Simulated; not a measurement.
# Ba2CuWO6, PBEsol +U: a self-consistent calculation at fixed positions

Program: an electronic-structure code (development build), plane waves with its own PAW datasets. The cell is strained, with displaced atoms. It was generated, and needn't be a real material.

## Input

Lengths are in Å, energies in eV and positions fractional. Keys for the starting density, mixing and convergence are left out.

```yaml
crystal:
  lattice:
    - [0.016029, 5.576856, 0.025262]
    - [5.508551, 0.016029, 0.032615]
    - [2.736979, 2.776838, -4.258546]
  atoms:
    - { symbol: Ba, position: [0.763133, 0.252289, 0.494945] }
    - { symbol: Ba, position: [0.250143, 0.751445, 0.494939] }
    - { symbol: Cu, position: [0.997207, 0.998756, 0.003831], spin: 1.0 }
    - { symbol: W, position: [0.523511, 0.492787, 0.991491], spin: 1.0 }
    - { symbol: O, position: [0.236065, 0.265539, 0.013552] }
    - { symbol: O, position: [0.261858, 0.765833, 0.99779] }
    - { symbol: O, position: [0.766963, 0.740601, 0.983469] }
    - { symbol: O, position: [0.725506, 0.245937, 0.983191] }
    - { symbol: O, position: [0.286525, 0.286139, 0.428587] }
    - { symbol: O, position: [0.716675, 0.723427, 0.564691] }
kpoints:
  mp_grid: { grid: [4, 4, 4], shift: [0.5, 0.5, 0.5] }
magnetization:
  spin_polarized: true
scf:
  occupations: { method: fermi_dirac }
hamiltonian:
  pseudopotentials: { kind: paw }
  xc: pbesol
  hubbard:
    projectors: all-electron-ortho-atomic
    sites:
      - { species: Cu, l: d, u_eff: 4.83 }
      - { species: W, l: d, u_eff: 2.73 }
    double_counting: amf
basis:
  ecutwfc: 420
```

## Result

- Free energy: -31943.7435 eV per cell, -3194.3743 eV per atom (its zero depends on the PAW datasets)
- Energy extrapolated to zero smearing: -31943.7434 eV per cell
- Valence electrons: 89
- k-points at the start of the run: 32
- Spin: collinear
- Total spin moment of the cell: about 1.0 μB

Electrons near each atom are the smooth valence density's integral over a sphere (radii in Å: Ba 1.40, Cu 1.40, W 1.40, O 0.95). The spheres may overlap, only waves up to 11 Å⁻¹ are summed, and the values aren't ionic charges. The spin moments are the program's own, from other spheres that don't overlap.

| Atom | Electrons | Spin moment, μB |
|---|---|---|
| Ba 1 | 7.42 | 0.00 |
| Ba 2 | 7.41 | 0.00 |
| Cu 3 | 18.69 | 0.78 |
| W 4 | 13.99 | 0.01 |
| O 5 | 5.71 | 0.05 |
| O 6 | 5.67 | 0.06 |
| O 7 | 5.74 | 0.04 |
| O 8 | 5.84 | 0.03 |
| O 9 | 5.75 | 0.00 |
| O 10 | 5.78 | 0.00 |

Long-wave Fourier components of the smooth valence density, as its integral over the cell times exp(-iG·r), in electrons:

| h k l | d, Å | Re | Im |
|---|---|---|---|
| 1 0 0 | 4.694 | 4.51 | 1.57 |
| 0 1 0 | 4.659 | 4.15 | -0.21 |
| 1 0 1 | 4.656 | 2.08 | 0.53 |
| 0 1 1 | 4.610 | 3.40 | -1.09 |
| 0 0 1 | 4.287 | 26.0 | 0.29 |
| 1 1 1 | 3.930 | 24.7 | 0.41 |
| 1 -1 0 | 3.908 | 24.7 | -1.78 |
| 1 1 0 | 2.919 | 19.3 | -0.10 |
| 1 -1 1 | 2.891 | 19.3 | -2.53 |
| 1 -1 -1 | 2.885 | 18.8 | -1.74 |
| 1 1 2 | 2.876 | 19.0 | 0.86 |
| 2 0 1 | 2.788 | 18.1 | -2.82 |
| 0 2 1 | 2.754 | 18.0 | 0.92 |
| 1 0 -1 | 2.553 | 13.1 | 1.59 |

This state isn't known to be the ground state.
